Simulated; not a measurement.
# La3Br3Ge, r2SCAN: a self-consistent calculation at fixed positions

Program: an electronic-structure code (development build), plane waves with its own PAW datasets. The cell is a known structure type with other elements put in, then strained and with its atoms displaced. It was generated, and needn't be a real material.

## Input

Lengths are in Å, energies in eV and positions fractional. Keys for the starting density, mixing and convergence are left out.

```yaml
crystal:
  lattice:
    - [6.318052, -0.06572, 0.047489]
    - [-0.06572, 6.121476, 0.07961]
    - [0.047489, 0.07961, 6.316539]
  atoms:
    - { symbol: La, position: [0.480352, 0.500351, 0.995435] }
    - { symbol: La, position: [0.991898, 0.508338, 0.495802] }
    - { symbol: La, position: [0.508517, 0.992786, 0.497963] }
    - { symbol: Br, position: [0.515305, 0.982608, 0.012938] }
    - { symbol: Br, position: [0.002344, 0.506192, 0.984132] }
    - { symbol: Br, position: [0.007303, 0.998712, 0.505991] }
    - { symbol: Ge, position: [0.501493, 0.508197, 0.490057] }
kpoints:
  mp_grid: { grid: [3, 3, 3], shift: [0.0, 0.0, 0.0] }
magnetization:
  spin_polarized: false
scf:
  occupations: { method: fermi_dirac }
  lower_state_search: "off"
hamiltonian:
  pseudopotentials: { kind: paw }
  xc: r2scan
basis:
  ecutwfc: 500
```

## Result

- Free energy: -31487.1824 eV per cell, -4498.1689 eV per atom (its zero depends on the PAW datasets)
- Energy extrapolated to zero smearing: -31487.1067 eV per cell
- Valence electrons: 68
- k-points at the start of the run: 14
- Spin: not polarised

Electrons near each atom are the smooth valence density's integral over a sphere (radii in Å: La 1.40, Br 1.40, Ge 1.40). The spheres may overlap, only waves up to 11 Å⁻¹ are summed, and the values aren't ionic charges.

| Atom | Electrons |
|---|---|
| La 1 | 8.16 |
| La 2 | 8.16 |
| La 3 | 8.17 |
| Br 4 | 6.16 |
| Br 5 | 6.14 |
| Br 6 | 6.17 |
| Ge 7 | 12.99 |

Long-wave Fourier components of the smooth valence density, as the integral over the cell of the density times exp(-iG·r), in electrons:

| h k l | d, Å | Re | Im |
|---|---|---|---|
| 1 0 0 | 6.316 | -15.5 | 0.17 |
| 0 0 1 | 6.314 | -15.6 | -0.57 |
| 0 1 0 | 6.119 | -15.5 | 2.39 |
| 1 0 1 | 4.501 | 0.78 | 0.50 |
| 0 1 1 | 4.452 | 0.69 | -0.62 |
| 1 -1 0 | 4.443 | 0.79 | 1.91 |
| 1 0 -1 | 4.432 | 0.70 | -2.52 |
| 1 1 0 | 4.349 | 0.77 | 0.15 |
| 0 1 -1 | 4.338 | 0.73 | -0.52 |
| 1 -1 -1 | 3.647 | -6.61 | 1.41 |
| 1 1 1 | 3.631 | -6.61 | 1.29 |
| 1 -1 1 | 3.620 | -6.44 | 0.90 |
| 1 1 -1 | 3.534 | -6.43 | 1.74 |
| 2 0 0 | 3.158 | 32.1 | -0.16 |

This state isn't known to be the ground state.
